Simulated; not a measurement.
# Ni2YbSi2, r2SCAN: a self-consistent calculation at fixed positions

Program: an electronic-structure code (development build), plane waves with its own PAW datasets. The cell is a known structure type with other elements put in, at an estimated volume. It was generated, and needn't be a real material.

## Input

Lengths are in Å, energies in eV and positions fractional. Keys for the starting density, mixing and convergence are left out.

```yaml
crystal:
  lattice:
    - [0.0, 4.016878, 0.0]
    - [4.016878, 0.0, 0.0]
    - [2.008439, 2.008439, -4.598272]
  atoms:
    - { symbol: Ni, position: [0.75, 0.25, 0.5] }
    - { symbol: Ni, position: [0.25, 0.75, 0.5] }
    - { symbol: Yb, position: [0.0, 0.0, 0.0] }
    - { symbol: Si, position: [0.375, 0.375, 0.25] }
    - { symbol: Si, position: [0.625, 0.625, 0.75] }
kpoints:
  mp_grid: { grid: [5, 5, 4], shift: [0.5, 0.5, 0.5] }
magnetization:
  spin_polarized: false
scf:
  occupations: { method: fermi_dirac, width: 0.0252 }
  lower_state_search: "off"
hamiltonian:
  pseudopotentials: { kind: paw }
  xc: r2scan
basis:
  ecutwfc: 500
```

## Result

- Free energy: -26778.2941 eV per cell, -5355.6588 eV per atom (its zero depends on the PAW datasets)
- Energy extrapolated to zero smearing: -26778.2876 eV per cell
- Valence electrons: 68
- k-points at the start of the run: 30
- Spin: not polarised

Electrons near each atom are the smooth valence density's integral over a sphere (radii in Å: Ni 1.38, Yb 1.40, Si 1.40). The spheres may overlap, only waves up to 11 Å⁻¹ are summed, and the values aren't ionic charges.

| Atom | Electrons |
|---|---|
| Ni 1 | 17.99 |
| Ni 2 | 17.99 |
| Yb 3 | 22.09 |
| Si 4 | 3.79 |
| Si 5 | 3.79 |

Long-wave Fourier components of the smooth valence density, as its integral over the cell times exp(-iG·r), in electrons:

| h k l | d, Å | Re | Im |
|---|---|---|---|
| 0 0 1 | 4.598 | -11.8 | 0.00 |
| 0 1 0 | 3.681 | 15.8 | 0.00 |
| 0 1 1 | 3.681 | 15.8 | 0.00 |
| 1 0 0 | 3.681 | 15.8 | 0.00 |
| 1 0 1 | 3.681 | 15.8 | 0.00 |
| 1 1 1 | 2.840 | -8.89 | 0.00 |
| 1 -1 0 | 2.840 | -8.89 | 0.00 |
| 0 1 2 | 2.437 | 14.9 | 0.00 |
| 0 1 -1 | 2.437 | 14.9 | 0.00 |
| 1 0 2 | 2.437 | 14.9 | 0.00 |
| 1 0 -1 | 2.437 | 14.9 | 0.00 |
| 1 1 0 | 2.417 | 38.3 | 0.00 |
| 1 1 2 | 2.417 | 38.3 | 0.00 |
| 1 -1 1 | 2.417 | 38.3 | 0.00 |

This state isn't known to be the ground state.
